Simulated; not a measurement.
# NiSc3C4, HSE06: a self-consistent calculation at fixed positions

Program: an electronic-structure code (development build), plane waves with its own PAW datasets. The cell is a known structure type with other elements put in, at an estimated volume. It was generated, and needn't be a real material.

## Input

Lengths are in Å, energies in eV and positions fractional. Keys for the starting density, mixing and convergence are left out.

```yaml
crystal:
  lattice:
    - [0.0, 4.391451, 0.0]
    - [3.37632, 0.0, 0.0]
    - [1.68816, 2.195725, -6.06127]
  atoms:
    - { symbol: Ni, position: [0.0, 0.5, 0.0] }
    - { symbol: Sc, position: [0.5, 0.0, 0.0] }
    - { symbol: Sc, position: [0.81111, 0.81111, 0.37778] }
    - { symbol: Sc, position: [0.18889, 0.18889, 0.62222] }
    - { symbol: C, position: [0.4598, 0.6252, 0.7496] }
    - { symbol: C, position: [0.7906, 0.6252, 0.7496] }
    - { symbol: C, position: [0.5402, 0.3748, 0.2504] }
    - { symbol: C, position: [0.2094, 0.3748, 0.2504] }
kpoints:
  mp_grid: { grid: [3, 4, 2], shift: [0, 0, 0] }
magnetization:
  spin_polarized: false
scf:
  occupations: { method: fermi_dirac }
hamiltonian:
  pseudopotentials: { kind: paw }
  xc: hse06
basis:
  ecutwfc: 420
```

## Result

The hybrid ran on the mesh above. Its free energy and density were then corrected to a 4×6×3 mesh, by adding the change that a PBE run showed between the two meshes.

- Free energy: -13253.0568 eV per cell, -1656.6321 eV per atom (its zero depends on the PAW datasets)
- Valence electrons: 67
- k-points at the start of the run: 14
- Spin: not polarised

Electrons near each atom are the smooth valence density's integral over a sphere (radii in Å: Ni 1.38, Sc 1.40, C 1.06). The spheres may overlap, only waves up to 11 Å⁻¹ are summed, and the values aren't ionic charges.

| Atom | Electrons |
|---|---|
| Ni 1 | 18.14 |
| Sc 2 | 9.91 |
| Sc 3 | 9.79 |
| Sc 4 | 9.79 |
| C 5 | 4.12 |
| C 6 | 4.12 |
| C 7 | 4.12 |
| C 8 | 4.12 |

Long-wave Fourier components of the smooth valence density, as its integral over the cell times exp(-iG·r), in electrons:

| h k l | d, Å | Re | Im |
|---|---|---|---|
| 0 0 1 | 6.061 | 12.6 | 0.00 |
| 1 0 0 | 4.129 | 9.14 | 0.00 |
| 1 0 1 | 4.129 | 9.13 | 0.00 |
| 0 1 0 | 3.252 | -9.51 | 0.00 |
| 0 1 1 | 3.252 | -9.52 | 0.00 |
| 0 0 2 | 3.031 | 10.9 | 0.00 |
| 1 0 -1 | 2.974 | -0.82 | 0.00 |
| 1 0 2 | 2.974 | -0.81 | 0.00 |
| 1 1 1 | 2.677 | -2.97 | 0.00 |
| 1 -1 0 | 2.677 | -2.97 | 0.00 |
| 0 1 2 | 2.591 | -11.3 | 0.00 |
| 0 1 -1 | 2.591 | -11.3 | 0.00 |
| 1 1 0 | 2.449 | -24.9 | 0.00 |
| 1 1 2 | 2.449 | -24.9 | 0.00 |

This state isn't known to be the ground state.
